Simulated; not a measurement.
# Sb2Fe2F4O4Mn, PBE: a self-consistent calculation at fixed positions

Program: an electronic-structure code (development build), plane waves with its own PAW datasets. The cell is a crystal's, with a point defect. It was generated, and needn't be a real material.

## Input

Lengths are in Å, energies in eV and positions fractional. Keys for the starting density, mixing and convergence are left out.

```yaml
crystal:
  lattice:
    - [-0.018543, 4.971837, -0.005366]
    - [5.979529, -2.508185, 0.024053]
    - [1.304877, 0.000838, -5.371455]
  atoms:
    - { symbol: Sb, position: [0.169606, 0.998244, 0.765382] }
    - { symbol: Sb, position: [0.840334, 0.982842, 0.261544] }
    - { symbol: Fe, position: [0.516761, 0.501074, 0.99997] }
    - { symbol: Fe, position: [0.959071, 0.466934, 0.49661] }
    - { symbol: F, position: [0.781737, 0.382731, 0.820243] }
    - { symbol: F, position: [0.351062, 0.598194, 0.684093] }
    - { symbol: F, position: [0.252757, 0.593394, 0.185512] }
    - { symbol: F, position: [0.644757, 0.386296, 0.340232] }
    - { symbol: O, position: [0.208202, 0.184945, 0.002337] }
    - { symbol: O, position: [0.015934, 0.79431, 0.428497] }
    - { symbol: O, position: [0.7763, 0.802538, 0.943607] }
    - { symbol: O, position: [0.985339, 0.203687, 0.55709] }
    - { symbol: Mn, position: [0.739534, 0.040595, 0.769596] }
kpoints:
  mp_grid: { grid: [4, 3, 4], shift: [0.0, 0.5, 0.0] }
magnetization:
  spin_polarized: false
scf:
  occupations: { method: fermi_dirac }
  lower_state_search: "off"
hamiltonian:
  pseudopotentials: { kind: paw }
  xc: pbe
basis:
  ecutwfc: 420
```

## Result

- Free energy: -31321.7318 eV per cell, -2409.3640 eV per atom (its zero depends on the PAW datasets)
- Energy extrapolated to zero smearing: -31321.5742 eV per cell
- Valence electrons: 129
- k-points at the start of the run: 26
- Spin: not polarised

Electrons near each atom are the smooth valence density's integral over a sphere (radii in Å: Sb 1.40, Fe 1.40, F 0.96, O 0.95, Mn 1.40). The spheres may overlap, only waves up to 11 Å⁻¹ are summed, and the values aren't ionic charges.

| Atom | Electrons |
|---|---|
| Sb 1 | 13.69 |
| Sb 2 | 13.42 |
| Fe 3 | 16.07 |
| Fe 4 | 17.20 |
| F 5 | 6.73 |
| F 6 | 6.67 |
| F 7 | 6.67 |
| F 8 | 6.76 |
| O 9 | 5.77 |
| O 10 | 5.74 |
| O 11 | 5.92 |
| O 12 | 6.09 |
| Mn 13 | 16.82 |

Long-wave Fourier components of the smooth valence density, as its integral over the cell times exp(-iG·r), in electrons:

| h k l | d, Å | Re | Im |
|---|---|---|---|
| 0 1 0 | 5.806 | -3.99 | -5.74 |
| 0 0 1 | 5.376 | 1.66 | 14.4 |
| 1 -1 0 | 4.583 | 12.2 | 10.5 |
| 1 0 0 | 4.558 | 16.6 | 16.7 |
| 0 1 1 | 4.501 | 9.48 | 15.2 |
| 1 -1 -1 | 3.654 | 29.9 | 4.72 |
| 1 0 1 | 3.648 | -26.0 | -3.27 |
| 0 1 -1 | 3.554 | -3.20 | -9.33 |
| 1 -1 1 | 3.343 | 26.6 | -3.44 |
| 1 0 -1 | 3.327 | -27.4 | -1.88 |
| 1 -2 0 | 3.066 | 18.4 | 3.12 |
| 1 1 0 | 3.043 | 23.9 | 4.07 |
| 0 2 0 | 2.903 | 38.8 | 1.33 |
| 1 -2 -1 | 2.901 | -21.1 | 8.07 |

This state isn't known to be the ground state.
